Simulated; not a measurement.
# GeCaPd, revPBE0: a self-consistent calculation at fixed positions

Program: an electronic-structure code (development build), plane waves with its own PAW datasets. The system is an isolated atom, molecule or cluster in a periodic box.

## Input

Lengths are in Å, energies in eV and positions fractional. Keys for the starting density, mixing and convergence are left out.

```yaml
crystal:
  lattice:
    - [9.751829, 0.0, 0.0]
    - [0.0, 10.021955, 0.0]
    - [0.0, 0.0, 9.584579]
  atoms:
    - { symbol: Ge, position: [0.529403997, 0.600481766, 0.572551485] }
    - { symbol: Ca, position: [0.410584911, 0.399518234, 0.582250434] }
    - { symbol: Pd, position: [0.589415089, 0.424131732, 0.417749566], spin: 1 }
kpoints:
  mp_grid: { grid: [1, 1, 1], shift: [0, 0, 0] }
magnetization:
  spin_polarized: true
scf:
  occupations: { method: fermi_dirac }
hamiltonian:
  pseudopotentials: { kind: paw }
  xc: revpbe0
basis:
  ecutwfc: 420
```

## Result

- Free energy: -13093.4019 eV per cell, -4364.4673 eV per atom (its zero depends on the PAW datasets)
- Energy extrapolated to zero smearing: -13093.4019 eV per cell
- Valence electrons: 42
- k-points at the start of the run: 1
- Spin: collinear
- Total spin moment of the cell: about 2.0 μB

Electrons near each atom are the smooth valence density's integral over a sphere (radii in Å: Ge 1.40, Ca 1.40, Pd 1.40). The spheres may overlap, only waves up to 11 Å⁻¹ are summed, and the values aren't ionic charges. The spin moments are the program's own, from other spheres that don't overlap.

| Atom | Electrons | Spin moment, μB |
|---|---|---|
| Ge 1 | 12.88 | 0.37 |
| Ca 2 | 8.79 | 0.11 |
| Pd 3 | 17.35 | 0.09 |

Long-wave Fourier components of the smooth valence density, as its integral over the cell times exp(-iG·r), in electrons:

| h k l | d, Å | Re | Im |
|---|---|---|---|
| 0 1 0 | 10.022 | -33.8 | -5.08 |
| 1 0 0 | 9.752 | -35.7 | 7.07 |
| 0 0 1 | 9.585 | -35.0 | 1.77 |
| 1 1 0 | 6.989 | 28.9 | -3.12 |
| 1 -1 0 | 6.989 | 28.6 | -9.28 |
| 0 1 1 | 6.927 | 23.5 | 3.36 |
| 0 1 -1 | 6.927 | 33.0 | 4.77 |
| 1 0 1 | 6.836 | 35.2 | -8.16 |
| 1 0 -1 | 6.836 | 24.6 | -3.82 |
| 1 1 1 | 5.647 | -24.4 | 0.42 |
| 1 1 -1 | 5.647 | -24.1 | 5.26 |
| 1 -1 1 | 5.647 | -32.8 | 12.4 |
| 1 -1 -1 | 5.647 | -15.2 | 2.91 |
| 0 2 0 | 5.011 | 15.0 | 8.18 |

This state isn't known to be the ground state.
